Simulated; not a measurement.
# Al4Sr, HSE06: a self-consistent calculation at fixed positions

Program: an electronic-structure code (development build), plane waves with its own PAW datasets. The cell is strained, with displaced atoms. It was generated, and needn't be a real material.

## Input

Lengths are in Å, energies in eV and positions fractional. Keys for the starting density, mixing and convergence are left out.

```yaml
crystal:
  lattice:
    - [-0.059723, 4.646668, 0.054488]
    - [4.550578, -0.059723, -0.008698]
    - [2.256284, 2.225461, -5.730629]
  atoms:
    - { symbol: Al, position: [0.759365, 0.26006, 0.474364] }
    - { symbol: Al, position: [0.281125, 0.725511, 0.536492] }
    - { symbol: Al, position: [0.436347, 0.378574, 0.197972] }
    - { symbol: Al, position: [0.528955, 0.537406, 0.859056] }
    - { symbol: Sr, position: [0.051307, 0.044111, 0.940109] }
kpoints:
  mp_grid: { grid: [3, 3, 2], shift: [0, 0, 0] }
magnetization:
  spin_polarized: false
scf:
  occupations: { method: fermi_dirac }
hamiltonian:
  pseudopotentials: { kind: paw }
  xc: hse06
basis:
  ecutwfc: 420
```

## Result

The hybrid ran on the mesh above. Its free energy and density were then corrected to a 4×4×3 mesh, by adding the change that a PBE run showed between the two meshes.

- Free energy: -5696.1026 eV per cell, -1139.2205 eV per atom (its zero depends on the PAW datasets)
- Valence electrons: 22
- k-points at the start of the run: 10
- Spin: not polarised

Electrons near each atom are the smooth valence density's integral over a sphere (radii in Å: Al 1.40, Sr 1.40). The spheres may overlap, only waves up to 11 Å⁻¹ are summed, and the values aren't ionic charges.

| Atom | Electrons |
|---|---|
| Al 1 | 1.80 |
| Al 2 | 1.85 |
| Al 3 | 2.30 |
| Al 4 | 2.35 |
| Sr 5 | 8.06 |

Long-wave Fourier components of the smooth valence density, as its integral over the cell times exp(-iG·r), in electrons:

| h k l | d, Å | Re | Im |
|---|---|---|---|
| 0 0 1 | 5.752 | 5.31 | 2.66 |
| 1 0 0 | 4.342 | 3.24 | -2.35 |
| 1 0 1 | 4.272 | 5.14 | 0.38 |
| 0 1 1 | 4.236 | 3.82 | 0.41 |
| 0 1 0 | 4.226 | 3.52 | -2.40 |
| 1 -1 0 | 3.293 | 5.13 | -0.22 |
| 1 1 1 | 3.209 | 4.78 | -0.68 |
| 1 0 -1 | 2.992 | 3.10 | -3.02 |
| 0 1 2 | 2.937 | 4.23 | 2.07 |
| 0 1 -1 | 2.927 | 3.72 | -2.71 |
| 1 0 2 | 2.924 | 3.87 | 1.91 |
| 1 -1 -1 | 2.882 | 5.32 | -1.86 |
| 0 0 2 | 2.876 | 3.52 | 3.05 |
| 1 -1 1 | 2.835 | 4.84 | 1.16 |

This state isn't known to be the ground state.
